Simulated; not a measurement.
# SnTaO3Pd2N2Br2, PBE: a self-consistent calculation at fixed positions

Program: an electronic-structure code (development build), plane waves with its own PAW datasets. The cell is a stack of two films. It was generated, and needn't be a real material.

## Input

Lengths are in Å, energies in eV and positions fractional. Keys for the starting density, mixing and convergence are left out.

```yaml
crystal:
  lattice:
    - [3.624095, 0.042029, -0.06412]
    - [-0.045016, -4.046947, -0.070199]
    - [-0.224761, 0.229741, 13.265744]
  atoms:
    - { symbol: Sn, position: [0.908263, 0.083271, 0.086256] }
    - { symbol: Ta, position: [0.457301, 0.575114, 0.247756] }
    - { symbol: O, position: [0.377818, 0.071751, 0.222937] }
    - { symbol: O, position: [0.962582, 0.631213, 0.246137] }
    - { symbol: O, position: [0.409588, 0.627593, 0.096671] }
    - { symbol: Pd, position: [0.830158, 0.915261, 0.542953], spin: 1.0 }
    - { symbol: Pd, position: [0.329971, 0.437695, 0.417585], spin: 1.0 }
    - { symbol: "N", position: [0.326229, 0.896143, 0.457503] }
    - { symbol: "N", position: [0.837135, 0.436325, 0.511438] }
    - { symbol: Br, position: [0.339506, 0.940633, 0.70067] }
    - { symbol: Br, position: [0.794238, 0.422676, 0.912622] }
kpoints:
  mp_grid: { grid: [5, 5, 2], shift: [0.5, 0.5, 0.0] }
magnetization:
  spin_polarized: true
scf:
  occupations: { method: fermi_dirac }
hamiltonian:
  pseudopotentials: { kind: paw }
  xc: pbe
basis:
  ecutwfc: 420
```

## Result

- Free energy: -37934.3142 eV per cell, -3448.5740 eV per atom (its zero depends on the PAW datasets)
- Energy extrapolated to zero smearing: -37934.2068 eV per cell
- Valence electrons: 105
- k-points at the start of the run: 26
- Spin: collinear, with every site's spin moment under 0.01 μB

Electrons near each atom are the smooth valence density's integral over a sphere (radii in Å: Sn 1.40, Ta 1.40, O 0.95, Pd 1.40, N 1.02, Br 1.40). The spheres may overlap, only waves up to 11 Å⁻¹ are summed, and the values aren't ionic charges.

| Atom | Electrons |
|---|---|
| Sn 1 | 11.94 |
| Ta 2 | 12.25 |
| O 3 | 5.71 |
| O 4 | 5.97 |
| O 5 | 5.57 |
| Pd 6 | 17.41 |
| Pd 7 | 17.64 |
| N 8 | 4.74 |
| N 9 | 4.66 |
| Br 10 | 5.90 |
| Br 11 | 5.96 |

Long-wave Fourier components of the smooth valence density, as its integral over the cell times exp(-iG·r), in electrons:

| h k l | d, Å | Re | Im |
|---|---|---|---|
| 0 0 1 | 13.254 | -20.3 | -29.5 |
| 0 0 2 | 6.627 | 14.3 | -9.33 |
| 0 0 3 | 4.418 | -18.9 | -0.86 |
| 0 1 0 | 4.044 | -2.78 | 6.22 |
| 0 1 -1 | 3.907 | -0.02 | -20.3 |
| 0 1 1 | 3.831 | 1.64 | 7.42 |
| 1 0 0 | 3.622 | -3.38 | -1.68 |
| 1 0 -1 | 3.525 | 15.0 | -3.97 |
| 0 1 -2 | 3.508 | -0.58 | 19.5 |
| 1 0 1 | 3.463 | -8.54 | 12.7 |
| 0 1 2 | 3.399 | 13.8 | -26.9 |
| 0 0 4 | 3.313 | 11.1 | 1.70 |
| 1 0 -2 | 3.226 | -1.49 | 21.7 |
| 1 0 2 | 3.132 | 24.1 | 3.66 |

This state isn't known to be the ground state.
